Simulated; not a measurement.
# PrSi2Ag2Rb2I2, PBE: a self-consistent calculation at fixed positions

Program: an electronic-structure code (development build), plane waves with its own PAW datasets. The cell is a stack of two films. It was generated, and needn't be a real material.

## Input

Lengths are in Å, energies in eV and positions fractional. Keys for the starting density, mixing and convergence are left out.

```yaml
crystal:
  lattice:
    - [4.786333, -0.037586, 0.022875]
    - [2.433815, -5.011984, -0.048469]
    - [0.062472, 0.15128, 13.182968]
  atoms:
    - { symbol: Pr, position: [0.365582, 0.774758, 0.163604] }
    - { symbol: Si, position: [0.678582, 0.146342, 0.266859] }
    - { symbol: Si, position: [0.058509, 0.393369, 0.038051] }
    - { symbol: Ag, position: [0.046208, 0.34184, 0.232739] }
    - { symbol: Ag, position: [0.659747, 0.197381, 0.07572] }
    - { symbol: Rb, position: [0.390928, 0.386296, 0.433244] }
    - { symbol: Rb, position: [0.740086, 0.706033, 0.746658] }
    - { symbol: I, position: [0.070889, 0.066443, 0.575044] }
    - { symbol: I, position: [0.413114, 0.400911, 0.903734] }
kpoints:
  mp_grid: { grid: [4, 4, 2], shift: [0.5, 0.5, 0.5] }
magnetization:
  spin_polarized: false
scf:
  occupations: { method: fermi_dirac }
  lower_state_search: "off"
hamiltonian:
  pseudopotentials: { kind: paw }
  xc: pbe
basis:
  ecutwfc: 420
```

## Result

- Free energy: -44948.2623 eV per cell, -4994.2514 eV per atom (its zero depends on the PAW datasets)
- Energy extrapolated to zero smearing: -44947.9775 eV per cell
- Valence electrons: 111
- k-points at the start of the run: 16
- Spin: not polarised

Electrons near each atom are the smooth valence density's integral over a sphere (radii in Å: Pr 1.40, Si 1.40, Ag 1.40, Rb 1.40, I 1.40). The spheres may overlap, only waves up to 11 Å⁻¹ are summed, and the values aren't ionic charges.

| Atom | Electrons |
|---|---|
| Pr 1 | 10.36 |
| Si 2 | 3.28 |
| Si 3 | 3.28 |
| Ag 4 | 18.19 |
| Ag 5 | 18.25 |
| Rb 6 | 7.56 |
| Rb 7 | 7.45 |
| I 8 | 15.13 |
| I 9 | 15.23 |

Long-wave Fourier components of the smooth valence density, as its integral over the cell times exp(-iG·r), in electrons:

| h k l | d, Å | Re | Im |
|---|---|---|---|
| 0 0 1 | 13.180 | 19.0 | -20.3 |
| 0 0 2 | 6.590 | -0.33 | -21.0 |
| 0 1 0 | 4.992 | -7.60 | -35.2 |
| 0 1 -1 | 4.705 | 2.31 | -13.1 |
| 0 1 1 | 4.632 | -28.8 | -5.64 |
| 0 0 3 | 4.393 | -15.4 | 13.6 |
| 1 1 0 | 4.343 | 11.0 | 2.91 |
| 1 0 0 | 4.289 | -1.97 | -6.46 |
| 1 1 -1 | 4.126 | 9.38 | 15.3 |
| 1 1 1 | 4.123 | -2.20 | 21.6 |
| 1 0 1 | 4.101 | -24.0 | 4.37 |
| 1 0 -1 | 4.056 | -18.5 | 14.8 |
| 0 1 -2 | 4.025 | 11.5 | 11.8 |
| 0 1 2 | 3.935 | 7.50 | -36.0 |

This state isn't known to be the ground state.
